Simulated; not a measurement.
# H, PBE: a self-consistent calculation at fixed positions

Program: an electronic-structure code (development build), plane waves with its own PAW datasets. The system is an isolated atom, molecule or cluster in a periodic box.

## Input

Lengths are in Å, energies in eV and positions fractional. Keys for the starting density, mixing and convergence are left out.

```yaml
crystal:
  lattice:
    - [9.581212, 0.0, 0.0]
    - [0.0, 6.159704, 0.0]
    - [0.0, 0.0, 6.045143]
  atoms:
    - { symbol: H, position: [0.995391, 0.946249, 0.357001] }
kpoints:
  mp_grid: { grid: [1, 1, 1], shift: [0.0, 0.0, 0.0] }
magnetization:
  spin_polarized: false
scf:
  occupations: { method: fermi_dirac }
  lower_state_search: "off"
hamiltonian:
  pseudopotentials: { kind: paw }
  xc: pbe
basis:
  ecutwfc: 420
```

## Result

- Free energy: -12.6445 eV per cell, -12.6445 eV per atom (its zero depends on the PAW datasets)
- Energy extrapolated to zero smearing: -12.5751 eV per cell
- Valence electrons: 1
- k-points at the start of the run: 1
- Spin: not polarised

Electrons near each atom are the smooth valence density's integral over a sphere (radii in Å: H 0.66). The spheres may overlap, only waves up to 11 Å⁻¹ are summed, and the values aren't ionic charges.

| Atom | Electrons |
|---|---|
| H 1 | 0.41 |

Long-wave Fourier components of the smooth valence density, as its integral over the cell times exp(-iG·r), in electrons:

| h k l | d, Å | Re | Im |
|---|---|---|---|
| 1 0 0 | 9.581 | 0.93 | 0.03 |
| 0 1 0 | 6.160 | 0.79 | 0.28 |
| 0 0 1 | 6.045 | -0.52 | -0.65 |
| 1 1 0 | 5.181 | 0.73 | 0.28 |
| 1 -1 0 | 5.181 | 0.75 | -0.24 |
| 1 0 1 | 5.113 | -0.47 | -0.62 |
| 1 0 -1 | 5.113 | -0.50 | 0.60 |
| 2 0 0 | 4.791 | 0.76 | 0.04 |
| 0 1 1 | 4.314 | -0.23 | -0.68 |
| 0 1 -1 | 4.314 | -0.60 | 0.38 |
| 1 1 1 | 3.934 | -0.20 | -0.64 |
| 1 1 -1 | 3.934 | -0.58 | 0.34 |
| 1 -1 1 | 3.934 | -0.56 | -0.38 |
| 1 -1 -1 | 3.934 | -0.24 | 0.63 |

This state isn't known to be the ground state.
